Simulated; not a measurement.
# MgW, a composed functional: a self-consistent calculation at fixed positions

Program: an electronic-structure code (development build), plane waves with its own PAW datasets. The cell is a known structure type with other elements put in, at an estimated volume. It was generated, and needn't be a real material.

## Input

Lengths are in Å, energies in eV and positions fractional. Keys for the starting density, mixing and convergence are left out.

```yaml
crystal:
  lattice:
    - [0.0, 2.406223, 2.406223]
    - [2.406223, 0.0, 2.406223]
    - [2.406223, 2.406223, 0.0]
  atoms:
    - { symbol: Mg, position: [0.0, 0.0, 0.0] }
    - { symbol: W, position: [0.5, 0.5, 0.5] }
kpoints:
  mp_grid: { grid: [6, 6, 6], shift: [0.0, 0.0, 0.0] }
magnetization:
  spin_polarized: false
scf:
  occupations: { method: fermi_dirac }
  lower_state_search: "off"
hamiltonian:
  pseudopotentials: { kind: paw }
  xc: { exchange: slater, correlation: vwn5 }
basis:
  ecutwfc: 420
```

## Result

- Free energy: -12027.7852 eV per cell, -6013.8926 eV per atom (its zero depends on the PAW datasets)
- Energy extrapolated to zero smearing: -12027.7717 eV per cell
- Valence electrons: 24
- k-points at the start of the run: 16
- Spin: not polarised

Electrons near each atom are the smooth valence density's integral over a sphere (radii in Å: Mg 1.40, W 1.40). The spheres may overlap, only waves up to 11 Å⁻¹ are summed, and the values aren't ionic charges.

| Atom | Electrons |
|---|---|
| Mg 1 | 10.46 |
| W 2 | 12.68 |

Long-wave Fourier components of the smooth valence density, as its integral over the cell times exp(-iG·r), in electrons:

| h k l | d, Å | Re | Im |
|---|---|---|---|
| 0 0 1 | 2.779 | 0.20 | 0.00 |
| 0 1 0 | 2.779 | 0.20 | 0.00 |
| 1 0 0 | 2.779 | 0.20 | 0.00 |
| 1 1 1 | 2.779 | 0.20 | 0.00 |
| 0 1 1 | 2.406 | 11.8 | 0.00 |
| 1 0 1 | 2.406 | 11.8 | 0.00 |
| 1 1 0 | 2.406 | 11.8 | 0.00 |
| 0 1 -1 | 1.702 | 7.78 | 0.00 |
| 1 0 -1 | 1.702 | 7.78 | 0.00 |
| 1 1 2 | 1.702 | 7.78 | 0.00 |
| 1 -1 0 | 1.702 | 7.78 | 0.00 |
| 1 2 1 | 1.702 | 7.78 | 0.00 |
| 2 1 1 | 1.702 | 7.78 | 0.00 |
| 0 1 2 | 1.451 | 2.74 | 0.00 |

This state isn't known to be the ground state.
